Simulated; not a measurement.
# S2Cu2, a composed functional: a self-consistent calculation at fixed positions

Program: an electronic-structure code (development build), plane waves with its own PAW datasets. The cell is a known structure type with other elements put in, at an estimated volume. It was generated, and needn't be a real material.

## Input

Lengths are in Å, energies in eV and positions fractional. Keys for the starting density, mixing and convergence are left out.

```yaml
crystal:
  lattice:
    - [3.52680369, 0.0, 0.0]
    - [-1.76340184, 3.05430425, 0.0]
    - [0.0, 0.0, 5.49070877]
  atoms:
    - { symbol: S, position: [0.3333, 0.6667, 0.25] }
    - { symbol: S, position: [0.6666, 0.3333, 0.75] }
    - { symbol: Cu, position: [0.0, 0.0, 0.0] }
    - { symbol: Cu, position: [0.0, 0.0, 0.5] }
kpoints:
  mp_grid: { grid: [6, 6, 4], shift: [0.0, 0.0, 0.5] }
magnetization:
  spin_polarized: false
scf:
  occupations: { method: fermi_dirac }
  lower_state_search: "off"
hamiltonian:
  pseudopotentials: { kind: paw }
  xc: { exchange: slater, correlation: pbe }
basis:
  ecutwfc: 420
```

## Result

- Free energy: -14754.3124 eV per cell, -3688.5781 eV per atom (its zero depends on the PAW datasets)
- Energy extrapolated to zero smearing: -14754.2634 eV per cell
- Valence electrons: 50
- k-points at the start of the run: 26
- Spin: not polarised

Electrons near each atom are the smooth valence density's integral over a sphere (radii in Å: S 1.32, Cu 1.40). The spheres may overlap, only waves up to 11 Å⁻¹ are summed, and the values aren't ionic charges.

| Atom | Electrons |
|---|---|
| S 1 | 5.27 |
| S 2 | 5.27 |
| Cu 3 | 18.62 |
| Cu 4 | 18.62 |

Long-wave Fourier components of the smooth valence density, as its integral over the cell times exp(-iG·r), in electrons:

| h k l | d, Å | Re | Im |
|---|---|---|---|
| 0 1 0 | 3.054 | 26.6 | 0.00 |
| 1 -1 0 | 3.054 | 26.6 | 0.00 |
| 1 0 0 | 3.054 | 26.6 | 0.00 |
| 0 0 2 | 2.745 | 23.5 | 0.00 |
| 0 1 1 | 2.669 | 3.45 | 0.00 |
| 0 1 -1 | 2.669 | -3.45 | 0.00 |
| 1 -1 1 | 2.669 | 3.45 | 0.00 |
| 1 -1 -1 | 2.669 | -3.45 | 0.00 |
| 1 0 1 | 2.669 | -3.45 | 0.00 |
| 1 0 -1 | 2.669 | 3.45 | 0.00 |
| 0 1 2 | 2.042 | 23.8 | 0.00 |
| 0 1 -2 | 2.042 | 23.8 | 0.00 |
| 1 0 2 | 2.042 | 23.8 | 0.00 |
| 1 0 -2 | 2.042 | 23.8 | 0.00 |

This state isn't known to be the ground state.
